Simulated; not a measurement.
# TaS2Pb, a composed functional: a self-consistent calculation at fixed positions

Program: an electronic-structure code (development build), plane waves with its own PAW datasets. The cell is a known structure type with other elements put in, at an estimated volume. It was generated, and needn't be a real material.

## Input

Lengths are in Å, energies in eV and positions fractional. Keys for the starting density, mixing and convergence are left out.

```yaml
crystal:
  lattice:
    - [3.289151, 0.0, 0.0]
    - [-1.644575, 2.848491, 0.0]
    - [0.0, 0.0, 8.939988]
  atoms:
    - { symbol: Ta, position: [0.3333, 0.6667, 0.5] }
    - { symbol: S, position: [0.0, 0.0, 0.31] }
    - { symbol: S, position: [0.0, 0.0, 0.69] }
    - { symbol: Pb, position: [0.0, 0.0, 0.0] }
kpoints:
  mp_grid: { grid: [4, 4, 1], shift: [0, 0, 0] }
magnetization:
  spin_polarized: false
scf:
  occupations: { method: fermi_dirac }
hamiltonian:
  pseudopotentials: { kind: paw }
  xc:
    exchange: pbe
    correlation: pbe
    exx: { coeff: 0.414, omega: 0.155 }
basis:
  ecutwfc: 420
```

## Result

The hybrid ran on the mesh above. Its free energy and density were then corrected to a 6×6×2 mesh, by adding the change that a PBE run showed between the two meshes.

- Free energy: -23655.1547 eV per cell, -5913.7887 eV per atom (its zero depends on the PAW datasets)
- Valence electrons: 39
- k-points at the start of the run: 7
- Spin: not polarised

Electrons near each atom are the smooth valence density's integral over a sphere (radii in Å: Ta 1.40, S 1.32, Pb 1.40). The spheres may overlap, only waves up to 11 Å⁻¹ are summed, and the values aren't ionic charges.

| Atom | Electrons |
|---|---|
| Ta 1 | 11.08 |
| S 2 | 5.48 |
| S 3 | 5.48 |
| Pb 4 | 11.99 |

Long-wave Fourier components of the smooth valence density, as the integral over the cell of the density times exp(-iG·r), in electrons:

| h k l | d, Å | Re | Im |
|---|---|---|---|
| 0 0 1 | 8.940 | -3.09 | 0.00 |
| 0 0 2 | 4.470 | 13.3 | 0.00 |
| 0 0 3 | 2.980 | 5.89 | 0.00 |
| 0 1 0 | 2.849 | 8.75 | 5.22 |
| 1 0 0 | 2.849 | 8.75 | -5.22 |
| 1 -1 0 | 2.849 | 8.75 | 5.22 |
| 0 1 1 | 2.714 | 7.92 | -4.86 |
| 0 1 -1 | 2.714 | 7.92 | -4.86 |
| 1 0 1 | 2.714 | 7.92 | 4.86 |
| 1 0 -1 | 2.714 | 7.92 | 4.86 |
| 1 -1 1 | 2.714 | 7.93 | -4.86 |
| 1 -1 -1 | 2.714 | 7.93 | -4.86 |
| 0 1 2 | 2.402 | 1.05 | 4.04 |
| 0 1 -2 | 2.402 | 1.05 | 4.04 |

This state isn't known to be the ground state.
